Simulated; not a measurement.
# BaKCu2O4, PBEsol: a self-consistent calculation at fixed positions

Program: an electronic-structure code (development build), plane waves with its own PAW datasets. The cell is a crystal's, with a point defect. It was generated, and needn't be a real material.

## Input

Lengths are in Å, energies in eV and positions fractional. Keys for the starting density, mixing and convergence are left out.

```yaml
crystal:
  lattice:
    - [4.342713, 0.021356, 0.004472]
    - [2.142646, -5.904876, 0.006218]
    - [-0.005546, 0.003674, -5.500393]
  atoms:
    - { symbol: Ba, position: [0.298254, 0.397744, 0.753192] }
    - { symbol: K, position: [0.706215, 0.6005, 0.242496] }
    - { symbol: Cu, position: [0.997723, 0.996042, 0.7461] }
    - { symbol: Cu, position: [0.984714, 0.999462, 0.254213] }
    - { symbol: O, position: [0.118609, 0.783791, 0.99639] }
    - { symbol: O, position: [0.888145, 0.216442, 0.497953] }
    - { symbol: O, position: [0.897128, 0.211981, 0.996815] }
    - { symbol: O, position: [0.101756, 0.783407, 0.510367] }
kpoints:
  mp_grid: { grid: [5, 3, 3], shift: [0.5, 0.0, 0.0] }
magnetization:
  spin_polarized: false
scf:
  occupations: { method: fermi_dirac }
  lower_state_search: "off"
hamiltonian:
  pseudopotentials: { kind: paw }
  xc: pbesol
basis:
  ecutwfc: 420
```

## Result

- Free energy: -22799.9648 eV per cell, -2849.9956 eV per atom (its zero depends on the PAW datasets)
- Energy extrapolated to zero smearing: -22799.8833 eV per cell
- Valence electrons: 81
- k-points at the start of the run: 23
- Spin: not polarised

Electrons near each atom are the smooth valence density's integral over a sphere (radii in Å: Ba 1.40, K 1.40, Cu 1.40, O 0.95). The spheres may overlap, only waves up to 11 Å⁻¹ are summed, and the values aren't ionic charges.

| Atom | Electrons |
|---|---|
| Ba 1 | 7.40 |
| K 2 | 7.89 |
| Cu 3 | 19.73 |
| Cu 4 | 19.44 |
| O 5 | 5.61 |
| O 6 | 5.62 |
| O 7 | 5.62 |
| O 8 | 5.63 |

Long-wave Fourier components of the smooth valence density, as its integral over the cell times exp(-iG·r), in electrons:

| h k l | d, Å | Re | Im |
|---|---|---|---|
| 0 1 0 | 5.915 | 28.0 | 0.63 |
| 0 0 1 | 5.500 | -0.38 | 0.17 |
| 1 0 0 | 4.090 | 45.0 | 2.65 |
| 1 1 0 | 4.064 | 44.5 | 1.26 |
| 0 1 -1 | 4.031 | -7.14 | -0.78 |
| 0 1 1 | 4.025 | 5.16 | 1.07 |
| 1 0 -1 | 3.284 | -11.6 | -1.17 |
| 1 0 1 | 3.280 | 9.60 | 0.22 |
| 1 1 -1 | 3.272 | 7.65 | -1.69 |
| 1 1 1 | 3.265 | -8.89 | 0.24 |
| 0 2 0 | 2.958 | 14.7 | -0.94 |
| 1 -1 0 | 2.934 | 27.0 | 0.20 |
| 1 2 0 | 2.905 | 27.3 | 3.17 |
| 0 0 2 | 2.750 | -18.2 | -0.35 |

This state isn't known to be the ground state.
